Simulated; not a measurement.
# CdAg, PBE: a self-consistent calculation at fixed positions

Program: an electronic-structure code (development build), plane waves with its own PAW datasets. The cell is a crystal's, with a point defect. It was generated, and needn't be a real material.

## Input

Lengths are in Å, energies in eV and positions fractional. Keys for the starting density, mixing and convergence are left out.

```yaml
crystal:
  lattice:
    - [3.605271, 0.018458, 0.001935]
    - [0.018458, 3.652794, 0.159487]
    - [0.001935, 0.159487, 3.536426]
  atoms:
    - { symbol: Cd, position: [0.490061, 0.514278, 0.496087] }
    - { symbol: Ag, position: [0.040877, 0.002531, 0.008955] }
kpoints:
  mp_grid: { grid: [5, 5, 5], shift: [0.0, 0.0, 0.0] }
magnetization:
  spin_polarized: false
scf:
  occupations: { method: fermi_dirac }
  lower_state_search: "off"
hamiltonian:
  pseudopotentials: { kind: paw }
  xc: pbe
basis:
  ecutwfc: 420
```

## Result

- Free energy: -15844.8898 eV per cell, -7922.4449 eV per atom (its zero depends on the PAW datasets)
- Energy extrapolated to zero smearing: -15844.8821 eV per cell
- Valence electrons: 39
- k-points at the start of the run: 63
- Spin: not polarised

Electrons near each atom are the smooth valence density's integral over a sphere (radii in Å: Cd 1.40, Ag 1.40). The spheres may overlap, only waves up to 11 Å⁻¹ are summed, and the values aren't ionic charges.

| Atom | Electrons |
|---|---|
| Cd 1 | 18.61 |
| Ag 2 | 17.91 |

Long-wave Fourier components of the smooth valence density, as its integral over the cell times exp(-iG·r), in electrons:

| h k l | d, Å | Re | Im |
|---|---|---|---|
| 0 1 0 | 3.642 | -0.74 | 1.13 |
| 1 0 0 | 3.605 | -1.24 | -4.55 |
| 0 0 1 | 3.526 | -0.82 | -1.16 |
| 0 1 1 | 2.653 | 23.6 | -1.62 |
| 1 1 0 | 2.575 | 22.7 | -3.32 |
| 1 -1 0 | 2.549 | 22.4 | -0.83 |
| 1 0 1 | 2.521 | 22.1 | -2.34 |
| 1 0 -1 | 2.520 | 22.4 | -1.73 |
| 0 1 -1 | 2.428 | 21.8 | -0.87 |
| 1 1 1 | 2.145 | -1.37 | -2.94 |
| 1 -1 -1 | 2.129 | -0.95 | -2.94 |
| 1 1 -1 | 2.020 | -1.07 | -1.34 |
| 1 -1 1 | 2.008 | -1.11 | -4.10 |
| 0 2 0 | 1.821 | 15.4 | -1.69 |

This state isn't known to be the ground state.
